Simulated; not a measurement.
# Ti2RuLi, PBE: a self-consistent calculation at fixed positions

Program: an electronic-structure code (development build), plane waves with its own PAW datasets. The cell is a known structure type with other elements put in, then strained and with its atoms displaced. It was generated, and needn't be a real material.

## Input

Lengths are in Å, energies in eV and positions fractional. Keys for the starting density, mixing and convergence are left out.

```yaml
crystal:
  lattice:
    - [-0.030311, 2.911808, 2.973685]
    - [2.967066, -0.038225, 2.981599]
    - [2.969929, 2.922586, -0.041088]
  atoms:
    - { symbol: Ti, position: [0.23781, 0.259671, 0.223196] }
    - { symbol: Ti, position: [0.775066, 0.764045, 0.707281] }
    - { symbol: Ru, position: [0.025196, 0.93015, 0.027252] }
    - { symbol: Li, position: [0.476245, 0.5855, 0.506018] }
kpoints:
  mp_grid: { grid: [5, 5, 5], shift: [0.5, 0.0, 0.0] }
magnetization:
  spin_polarized: false
scf:
  occupations: { method: fermi_dirac }
  lower_state_search: "off"
hamiltonian:
  pseudopotentials: { kind: paw }
  xc: pbe
basis:
  ecutwfc: 420
```

## Result

- Free energy: -11082.4908 eV per cell, -2770.6227 eV per atom (its zero depends on the PAW datasets)
- Energy extrapolated to zero smearing: -11082.4383 eV per cell
- Valence electrons: 43
- k-points at the start of the run: 63
- Spin: not polarised

Electrons near each atom are the smooth valence density's integral over a sphere (radii in Å: Ti 1.40, Ru 1.40, Li 1.40). The spheres may overlap, only waves up to 11 Å⁻¹ are summed, and the values aren't ionic charges.

| Atom | Electrons |
|---|---|
| Ti 1 | 11.34 |
| Ti 2 | 11.33 |
| Ru 3 | 15.66 |
| Li 4 | 3.69 |

Long-wave Fourier components of the smooth valence density, as its integral over the cell times exp(-iG·r), in electrons:

| h k l | d, Å | Re | Im |
|---|---|---|---|
| 0 0 1 | 3.453 | 7.82 | -1.99 |
| 0 1 0 | 3.449 | 8.24 | 5.72 |
| 1 0 0 | 3.436 | 10.5 | -2.11 |
| 1 1 1 | 3.390 | 7.49 | 1.89 |
| 1 1 0 | 2.998 | -3.31 | 3.67 |
| 0 1 1 | 2.983 | -3.49 | -0.56 |
| 1 0 1 | 2.936 | -3.25 | -5.45 |
| 1 0 -1 | 2.127 | 17.7 | -2.25 |
| 0 1 -1 | 2.115 | 16.3 | -0.10 |
| 1 2 1 | 2.103 | 16.3 | 2.29 |
| 1 -1 0 | 2.103 | 16.5 | -2.19 |
| 1 1 2 | 2.083 | 17.1 | 2.14 |
| 2 1 1 | 2.080 | 17.5 | -0.07 |
| 1 1 -1 | 1.816 | 4.38 | 2.08 |

This state isn't known to be the ground state.
